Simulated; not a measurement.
# Bi4Sn2S10, a composed functional: a self-consistent calculation at fixed positions

Program: an electronic-structure code (development build), plane waves with its own PAW datasets. The cell is a known structure type with other elements put in, then strained and with its atoms displaced. It was generated, and needn't be a real material.

## Input

Lengths are in Å, energies in eV and positions fractional. Keys for the starting density, mixing and convergence are left out.

```yaml
crystal:
  lattice:
    - [7.479933, -0.160898, 0.163587]
    - [-0.234907, 10.511158, -0.062746]
    - [0.080846, -0.02124, 3.872743]
  atoms:
    - { symbol: Bi, position: [0.505646, 0.194114, 0.496636] }
    - { symbol: Bi, position: [0.505459, 0.832997, 0.533697] }
    - { symbol: Bi, position: [0.981314, 0.323257, 0.463624] }
    - { symbol: Bi, position: [0.032939, 0.668201, 0.537299] }
    - { symbol: Sn, position: [0.049126, 0.019443, 0.028202] }
    - { symbol: Sn, position: [0.494829, 0.516724, 0.955914] }
    - { symbol: S, position: [0.863631, 0.084838, 0.478559] }
    - { symbol: S, position: [0.171147, 0.902885, 0.503972] }
    - { symbol: S, position: [0.324195, 0.413899, 0.474509] }
    - { symbol: S, position: [0.689884, 0.595981, 0.512013] }
    - { symbol: S, position: [0.209338, 0.209262, 0.94676] }
    - { symbol: S, position: [0.827749, 0.826025, 0.023458] }
    - { symbol: S, position: [0.656961, 0.299274, 0.019313] }
    - { symbol: S, position: [0.35401, 0.691966, 0.016796] }
    - { symbol: S, position: [0.507269, 0.023268, 0.022823] }
    - { symbol: S, position: [0.975026, 0.525082, 0.983439] }
kpoints:
  mp_grid: { grid: [3, 2, 5], shift: [0.0, 0.5, 0.5] }
magnetization:
  spin_polarized: false
scf:
  occupations: { method: cold, width: 0.052 }
  lower_state_search: "off"
hamiltonian:
  pseudopotentials: { kind: paw }
  xc:
    exchange: { pbe: { weight: 1.0, kappa: 0.474, mu: 0.2097 } }
    correlation: lyp
total_charge: 1
basis:
  ecutwfc: 420
```

## Result

- Free energy: -70368.1898 eV per cell, -4398.0119 eV per atom (its zero depends on the PAW datasets)
- Energy extrapolated to zero smearing: -70368.1904 eV per cell
- Valence electrons: 147
- k-points at the start of the run: 15
- Spin: not polarised

Electrons near each atom are the smooth valence density's integral over a sphere (radii in Å: Bi 1.40, Sn 1.40, S 1.32). The spheres may overlap, only waves up to 11 Å⁻¹ are summed, and the values aren't ionic charges.

| Atom | Electrons |
|---|---|
| Bi 1 | 12.92 |
| Bi 2 | 12.73 |
| Bi 3 | 12.69 |
| Bi 4 | 12.88 |
| Sn 5 | 12.55 |
| Sn 6 | 12.59 |
| S 7 | 5.49 |
| S 8 | 5.50 |
| S 9 | 5.45 |
| S 10 | 5.45 |
| S 11 | 5.46 |
| S 12 | 5.26 |
| S 13 | 5.52 |
| S 14 | 5.64 |
| S 15 | 5.40 |
| S 16 | 5.52 |

Long-wave Fourier components of the smooth valence density, as its integral over the cell times exp(-iG·r), in electrons:

| h k l | d, Å | Re | Im |
|---|---|---|---|
| 0 1 0 | 10.503 | -1.01 | -1.37 |
| 1 0 0 | 7.470 | -1.65 | -3.97 |
| 1 -1 0 | 6.216 | 1.16 | -1.92 |
| 1 1 0 | 5.966 | 4.38 | -2.33 |
| 0 2 0 | 5.252 | -3.32 | -4.84 |
| 1 -2 0 | 4.387 | 3.03 | 0.62 |
| 1 2 0 | 4.211 | 3.45 | -4.16 |
| 0 0 1 | 3.870 | -12.3 | 1.82 |
| 2 0 0 | 3.735 | 46.7 | -4.71 |
| 0 1 -1 | 3.643 | 6.51 | 4.34 |
| 0 1 1 | 3.619 | -4.47 | -3.66 |
| 2 -1 0 | 3.568 | -1.04 | -5.15 |
| 0 3 0 | 3.501 | 0.82 | 7.68 |
| 1 0 1 | 3.497 | -0.84 | -6.36 |

This state isn't known to be the ground state.
